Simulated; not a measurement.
# O8Ba4Sn2, PBE: a self-consistent calculation at fixed positions

Program: an electronic-structure code (development build), plane waves with its own PAW datasets. The cell is a known structure type with other elements put in, then strained and with its atoms displaced. It was generated, and needn't be a real material.

## Input

Lengths are in Å, energies in eV and positions fractional. Keys for the starting density, mixing and convergence are left out.

```yaml
crystal:
  lattice:
    - [6.045134, 0.047133, -0.023291]
    - [0.084034, 10.522996, -0.168609]
    - [-0.01341, -0.054447, 3.543116]
  atoms:
    - { symbol: O, position: [0.363807, 0.315173, 0.990176] }
    - { symbol: O, position: [0.632983, 0.689376, 0.043508] }
    - { symbol: O, position: [0.876537, 0.187595, 0.986292] }
    - { symbol: O, position: [0.152493, 0.808351, 0.006291] }
    - { symbol: Ba, position: [0.073928, 0.330953, 0.49453] }
    - { symbol: Ba, position: [0.953339, 0.683005, 0.500694] }
    - { symbol: Ba, position: [0.546607, 0.168558, 0.501333] }
    - { symbol: Ba, position: [0.45089, 0.810929, 0.499311] }
    - { symbol: Sn, position: [0.983494, 0.999923, 0.99894] }
    - { symbol: Sn, position: [0.508313, 0.508358, 0.061735] }
    - { symbol: O, position: [0.232321, 0.043911, 0.528954] }
    - { symbol: O, position: [0.791268, 0.963327, 0.474499] }
    - { symbol: O, position: [0.723123, 0.450503, 0.512251] }
    - { symbol: O, position: [0.27273, 0.559045, 0.498951] }
kpoints:
  mp_grid: { grid: [3, 2, 5], shift: [0.5, 0.5, 0.0] }
magnetization:
  spin_polarized: false
scf:
  occupations: { method: fermi_dirac }
  lower_state_search: "off"
hamiltonian:
  pseudopotentials: { kind: paw }
  xc: pbe
basis:
  ecutwfc: 420
```

## Result

- Free energy: -40394.7542 eV per cell, -2885.3396 eV per atom (its zero depends on the PAW datasets)
- Energy extrapolated to zero smearing: -40394.7541 eV per cell
- Valence electrons: 116
- k-points at the start of the run: 15
- Spin: not polarised

Electrons near each atom are the smooth valence density's integral over a sphere (radii in Å: O 0.95, Ba 1.40, Sn 1.40). The spheres may overlap, only waves up to 11 Å⁻¹ are summed, and the values aren't ionic charges.

| Atom | Electrons |
|---|---|
| O 1 | 5.66 |
| O 2 | 5.74 |
| O 3 | 5.66 |
| O 4 | 5.67 |
| Ba 5 | 7.55 |
| Ba 6 | 7.60 |
| Ba 7 | 7.57 |
| Ba 8 | 7.61 |
| Sn 9 | 12.25 |
| Sn 10 | 12.24 |
| O 11 | 5.61 |
| O 12 | 5.67 |
| O 13 | 5.61 |
| O 14 | 5.65 |

Long-wave Fourier components of the smooth valence density, as the integral over the cell of the density times exp(-iG·r), in electrons:

| h k l | d, Å | Re | Im |
|---|---|---|---|
| 0 1 0 | 10.518 | -0.11 | 1.70 |
| 1 0 0 | 6.044 | -0.36 | -0.47 |
| 1 1 0 | 5.276 | 20.6 | 0.25 |
| 0 2 0 | 5.259 | 8.00 | -2.49 |
| 1 -1 0 | 5.206 | 20.0 | 2.12 |
| 1 2 0 | 3.999 | 6.22 | 4.65 |
| 1 -2 0 | 3.937 | -4.43 | 1.35 |
| 0 0 1 | 3.542 | -1.06 | -3.84 |
| 0 3 0 | 3.506 | 2.50 | -2.21 |
| 0 1 -1 | 3.389 | -2.11 | -3.81 |
| 0 1 1 | 3.325 | 3.22 | 3.53 |
| 1 0 -1 | 3.066 | -1.49 | -2.47 |
| 1 3 0 | 3.054 | 21.1 | -0.57 |
| 1 0 1 | 3.046 | 2.49 | 4.90 |

This state isn't known to be the ground state.
